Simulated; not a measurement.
# V2O2, HSE06: a self-consistent calculation at fixed positions

Program: an electronic-structure code (development build), plane waves with its own PAW datasets. The cell is a known structure type with other elements put in, at an estimated volume. It was generated, and needn't be a real material.

## Input

Lengths are in Å, energies in eV and positions fractional. Keys for the starting density, mixing and convergence are left out.

```yaml
crystal:
  lattice:
    - [3.163988, 0.0, 0.0]
    - [-1.581994, 2.740098, 0.0]
    - [0.0, 0.0, 5.060906]
  atoms:
    - { symbol: V, position: [0.3333, 0.6667, 0.0], spin: 2.0 }
    - { symbol: V, position: [0.6666, 0.3333, 0.5], spin: 2.0 }
    - { symbol: O, position: [0.3333, 0.6667, 0.3816] }
    - { symbol: O, position: [0.6666, 0.3333, 0.8816] }
kpoints:
  mp_grid: { grid: [7, 7, 4], shift: [0, 0, 0] }
magnetization:
  spin_polarized: true
scf:
  occupations: { method: fermi_dirac }
hamiltonian:
  pseudopotentials: { kind: paw }
  xc: hse06
basis:
  ecutwfc: 420
```

## Result

- Free energy: -6958.7707 eV per cell, -1739.6927 eV per atom (its zero depends on the PAW datasets)
- Energy extrapolated to zero smearing: -6958.7534 eV per cell
- Valence electrons: 38
- k-points at the start of the run: 48
- Spin: collinear
- Total spin moment of the cell: about 0.0 μB

Electrons near each atom are the smooth valence density's integral over a sphere (radii in Å: V 1.40, O 0.95). The spheres may overlap, only waves up to 11 Å⁻¹ are summed, and the values aren't ionic charges. The spin moments are the program's own, from other spheres that don't overlap.

| Atom | Electrons | Spin moment, μB |
|---|---|---|
| V 1 | 13.02 | 1.70 |
| V 2 | 13.02 | -1.70 |
| O 3 | 5.91 | 0.00 |
| O 4 | 5.91 | 0.00 |

Long-wave Fourier components of the smooth valence density, as its integral over the cell times exp(-iG·r), in electrons:

| h k l | d, Å | Re | Im |
|---|---|---|---|
| 0 1 0 | 2.740 | -12.0 | 0.00 |
| 1 0 0 | 2.740 | -12.0 | 0.00 |
| 1 -1 0 | 2.740 | -12.0 | 0.00 |
| 0 0 2 | 2.530 | 15.3 | 7.89 |
| 0 1 1 | 2.410 | 4.48 | 7.32 |
| 0 1 -1 | 2.410 | -4.48 | 7.32 |
| 1 0 1 | 2.410 | -4.48 | -7.32 |
| 1 0 -1 | 2.410 | 4.49 | -7.31 |
| 1 -1 1 | 2.410 | 4.48 | 7.32 |
| 1 -1 -1 | 2.410 | -4.49 | 7.31 |
| 0 1 2 | 1.859 | -5.55 | -2.71 |
| 0 1 -2 | 1.859 | -5.55 | 2.71 |
| 1 0 2 | 1.859 | -5.55 | -2.72 |
| 1 0 -2 | 1.859 | -5.56 | 2.71 |

This state isn't known to be the ground state. A hybrid can settle in a wrong state on a partly filled d or f shell, so these values are doubtful.
